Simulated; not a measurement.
# FeDy6Bi2, PBE +U: a self-consistent calculation at fixed positions

Program: an electronic-structure code (development build), plane waves with its own PAW datasets. The cell is a known structure type with other elements put in, then strained and with its atoms displaced. It was generated, and needn't be a real material.

## Input

Lengths are in Å, energies in eV and positions fractional. Keys for the starting density, mixing and convergence are left out.

```yaml
crystal:
  lattice:
    - [8.307346, 0.008993, 0.011768]
    - [-4.145885, 7.114362, -0.025017]
    - [0.005961, -0.011191, 4.186054]
  atoms:
    - { symbol: Fe, position: [0.015731, 0.013239, 0.510891], spin: 4.0 }
    - { symbol: Dy, position: [0.232274, 0.002429, 0.984514], spin: -5.0 }
    - { symbol: Dy, position: [0.777709, 0.786389, 0.989027], spin: 5.0 }
    - { symbol: Dy, position: [0.009219, 0.236107, 0.037827], spin: -5.0 }
    - { symbol: Dy, position: [0.569164, 0.982431, 0.45808], spin: 5.0 }
    - { symbol: Dy, position: [0.373852, 0.383514, 0.518131], spin: -5.0 }
    - { symbol: Dy, position: [0.975946, 0.566758, 0.468655], spin: 5.0 }
    - { symbol: Bi, position: [0.310525, 0.631087, 0.968425] }
    - { symbol: Bi, position: [0.662667, 0.328122, 0.06775] }
kpoints:
  mp_grid: { grid: [3, 3, 4], shift: [0.0, 0.5, 0.5] }
magnetization:
  spin_polarized: true
scf:
  occupations: { method: fermi_dirac, width: 0.0185 }
hamiltonian:
  pseudopotentials: { kind: paw }
  xc: pbe
  hubbard:
    projectors: all-electron-ortho-atomic
    sites:
      - { species: Dy, l: f, u_eff: 5.09 }
      - { species: Fe, l: d, u_eff: 6.37 }
basis:
  ecutwfc: 420
```

## Result

- Free energy: -92901.1756 eV per cell, -10322.3528 eV per atom (its zero depends on the PAW datasets)
- Energy extrapolated to zero smearing: -92901.1732 eV per cell
- Valence electrons: 166
- k-points at the start of the run: 18
- Spin: collinear
- Total spin moment of the cell: about 1.0 μB

Electrons near each atom are the smooth valence density's integral over a sphere (radii in Å: Fe 1.40, Dy 1.40, Bi 1.40). The spheres may overlap, only waves up to 11 Å⁻¹ are summed, and the values aren't ionic charges. The spin moments are the program's own, from other spheres that don't overlap.

| Atom | Electrons | Spin moment, μB |
|---|---|---|
| Fe 1 | 15.58 | 2.77 |
| Dy 2 | 17.83 | -5.22 |
| Dy 3 | 17.76 | 4.99 |
| Dy 4 | 17.90 | -5.23 |
| Dy 5 | 17.66 | 5.06 |
| Dy 6 | 17.74 | -5.29 |
| Dy 7 | 17.71 | 5.05 |
| Bi 8 | 13.07 | -0.01 |
| Bi 9 | 13.07 | -0.01 |

Long-wave Fourier components of the smooth valence density, as its integral over the cell times exp(-iG·r), in electrons:

| h k l | d, Å | Re | Im |
|---|---|---|---|
| 1 0 0 | 7.182 | 15.2 | -6.25 |
| 1 -1 0 | 7.168 | 13.0 | 1.96 |
| 0 1 0 | 7.119 | 11.5 | -6.65 |
| 0 0 1 | 4.186 | 7.11 | -7.65 |
| 2 -1 0 | 4.154 | 11.5 | -8.36 |
| 1 1 0 | 4.125 | -6.83 | 1.60 |
| 1 -2 0 | 4.117 | 9.85 | 2.57 |
| 1 -1 1 | 3.623 | 5.86 | 10.9 |
| 1 0 -1 | 3.617 | -2.77 | 2.54 |
| 0 1 -1 | 3.617 | 11.4 | 1.85 |
| 1 0 1 | 3.616 | 14.2 | -0.07 |
| 1 -1 -1 | 3.607 | 6.26 | -8.60 |
| 0 1 1 | 3.600 | -1.35 | 2.69 |
| 2 0 0 | 3.591 | 10.4 | 3.13 |

A later search on this cell and these settings reached a lower state, so the state above isn't the ground state. An open f shell has many self-consistent states, and a run often ends in a higher one.
